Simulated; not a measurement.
# Br2Cs2F8, a composed functional: a self-consistent calculation at fixed positions

Program: an electronic-structure code (development build), plane waves with its own PAW datasets. The cell is a known structure type with other elements put in, at an estimated volume. It was generated, and needn't be a real material.

## Input

Lengths are in Å, energies in eV and positions fractional. Keys for the starting density, mixing and convergence are left out.

```yaml
crystal:
  lattice:
    - [0.0, 6.293689, 0.0]
    - [6.293689, 0.0, 0.0]
    - [3.146845, 3.146845, -5.728025]
  atoms:
    - { symbol: Br, position: [0.5, 0.0, 0.0] }
    - { symbol: Br, position: [0.0, 0.5, 0.0] }
    - { symbol: Cs, position: [0.25, 0.25, 0.5] }
    - { symbol: Cs, position: [0.75, 0.75, 0.5] }
    - { symbol: F, position: [0.7667, 0.2667, 0.7668] }
    - { symbol: F, position: [0.2667, 0.4665, 0.7668] }
    - { symbol: F, position: [0.4665, 0.9665, 0.7668] }
    - { symbol: F, position: [0.9665, 0.7667, 0.7668] }
    - { symbol: F, position: [0.7333, 0.5335, 0.2332] }
    - { symbol: F, position: [0.2333, 0.7333, 0.2332] }
    - { symbol: F, position: [0.0335, 0.2333, 0.2332] }
    - { symbol: F, position: [0.5335, 0.0335, 0.2332] }
kpoints:
  mp_grid: { grid: [3, 3, 3], shift: [0.0, 0.0, 0.5] }
magnetization:
  spin_polarized: false
scf:
  occupations: { method: fermi_dirac, width: 0.0388 }
  lower_state_search: "off"
hamiltonian:
  pseudopotentials: { kind: paw }
  xc:
    exchange: { pbe: { weight: 1.0, kappa: 1.116, mu: 0.2706 } }
    correlation: pbesol
basis:
  ecutwfc: 420
```

## Result

- Free energy: -23642.1946 eV per cell, -1970.1829 eV per atom (its zero depends on the PAW datasets)
- Energy extrapolated to zero smearing: -23642.1946 eV per cell
- Valence electrons: 88
- k-points at the start of the run: 6
- Spin: not polarised

Electrons near each atom are the smooth valence density's integral over a sphere (radii in Å: Br 1.40, Cs 1.40, F 0.96). The spheres may overlap, only waves up to 11 Å⁻¹ are summed, and the values aren't ionic charges.

| Atom | Electrons |
|---|---|
| Br 1 | 6.72 |
| Br 2 | 6.72 |
| Cs 3 | 6.75 |
| Cs 4 | 6.75 |
| F 5 | 6.70 |
| F 6 | 6.70 |
| F 7 | 6.70 |
| F 8 | 6.70 |
| F 9 | 6.70 |
| F 10 | 6.70 |
| F 11 | 6.70 |
| F 12 | 6.70 |

Long-wave Fourier components of the smooth valence density, as the integral over the cell of the density times exp(-iG·r), in electrons:

| h k l | d, Å | Re | Im |
|---|---|---|---|
| 0 0 1 | 5.728 | 2.96 | 0.00 |
| 1 -1 0 | 4.450 | -15.3 | 0.00 |
| 1 1 1 | 4.450 | -15.3 | 0.00 |
| 1 1 2 | 3.514 | -16.3 | 0.00 |
| 1 -1 1 | 3.514 | -16.3 | 0.00 |
| 1 -1 -1 | 3.514 | -16.3 | 0.00 |
| 1 1 0 | 3.514 | -16.3 | 0.00 |
| 0 2 1 | 3.147 | -1.82 | 0.00 |
| 2 0 1 | 3.147 | -1.82 | 0.00 |
| 0 0 2 | 2.864 | -31.3 | 0.00 |
| 0 2 2 | 2.758 | -2.27 | 0.00 |
| 2 0 2 | 2.758 | -2.27 | 0.00 |
| 0 2 0 | 2.758 | -2.27 | 0.00 |
| 2 0 0 | 2.758 | -2.27 | 0.00 |

This state isn't known to be the ground state.
